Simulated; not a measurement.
# F6CdPt, r2SCAN: a self-consistent calculation at fixed positions

Program: an electronic-structure code (development build), plane waves with its own PAW datasets. The cell is a slab in vacuum. It was generated, and needn't be a real material.

## Input

Lengths are in Å, energies in eV and positions fractional. Keys for the starting density, mixing and convergence are left out.

```yaml
crystal:
  lattice:
    - [5.647403, 0.0, 0.0]
    - [2.286095, -4.528604, 0.0]
    - [0.0, 0.0, 20.58494523]
  atoms:
    - { symbol: F, position: [0.745784, 0.087725, 0.41292313] }
    - { symbol: F, position: [0.530402, 0.142135, 0.54900229] }
    - { symbol: F, position: [0.688747, 0.57048, 0.48714985] }
    - { symbol: F, position: [0.053464, 0.723691, 0.51754022] }
    - { symbol: F, position: [0.953605, 0.342579, 0.58707687] }
    - { symbol: F, position: [0.175623, 0.202518, 0.44725622] }
    - { symbol: Cd, position: [0.419766, 0.358903, 0.46145665] }
    - { symbol: Pt, position: [0.759074, 0.688255, 0.56205211] }
kpoints:
  mp_grid: { grid: [4, 4, 1], shift: [0.0, 0.0, 0.0] }
magnetization:
  spin_polarized: false
scf:
  occupations: { method: fermi_dirac }
  lower_state_search: "off"
hamiltonian:
  pseudopotentials: { kind: paw }
  xc: r2scan
efield:
  axis: 3
  dipole_correction: true
  amplitude: -0.014
basis:
  ecutwfc: 500
```

## Result

- Free energy: -25653.0672 eV per cell, -3206.6334 eV per atom (its zero depends on the PAW datasets)
- Energy extrapolated to zero smearing: -25652.9865 eV per cell
- Valence electrons: 80
- k-points at the start of the run: 10
- Spin: not polarised

Electrons near each atom are the smooth valence density's integral over a sphere (radii in Å: F 0.96, Cd 1.40, Pt 1.40). The spheres may overlap, only waves up to 11 Å⁻¹ are summed, and the values aren't ionic charges.

| Atom | Electrons |
|---|---|
| F 1 | 6.62 |
| F 2 | 6.74 |
| F 3 | 6.80 |
| F 4 | 6.65 |
| F 5 | 6.93 |
| F 6 | 6.68 |
| Cd 7 | 18.99 |
| Pt 8 | 17.94 |

Long-wave Fourier components of the smooth valence density, as its integral over the cell times exp(-iG·r), in electrons:

| h k l | d, Å | Re | Im |
|---|---|---|---|
| 0 0 1 | 20.585 | -74.6 | 1.91 |
| 0 0 2 | 10.293 | 59.8 | -3.03 |
| 0 0 3 | 6.862 | -39.4 | 2.82 |
| 0 0 4 | 5.146 | 18.0 | -1.19 |
| 1 0 0 | 5.041 | -7.55 | 13.9 |
| 1 0 1 | 4.897 | 1.51 | -6.92 |
| 1 0 -1 | 4.897 | 14.3 | -16.9 |
| 1 1 0 | 4.535 | -15.7 | 12.1 |
| 0 1 0 | 4.529 | -14.2 | -10.8 |
| 1 0 2 | 4.527 | 3.33 | -2.11 |
| 1 0 -2 | 4.527 | -20.6 | 15.7 |
| 1 1 1 | 4.429 | 21.6 | -19.3 |
| 1 1 -1 | 4.429 | 7.31 | -4.52 |
| 0 1 1 | 4.423 | 6.27 | 6.35 |

This state isn't known to be the ground state.
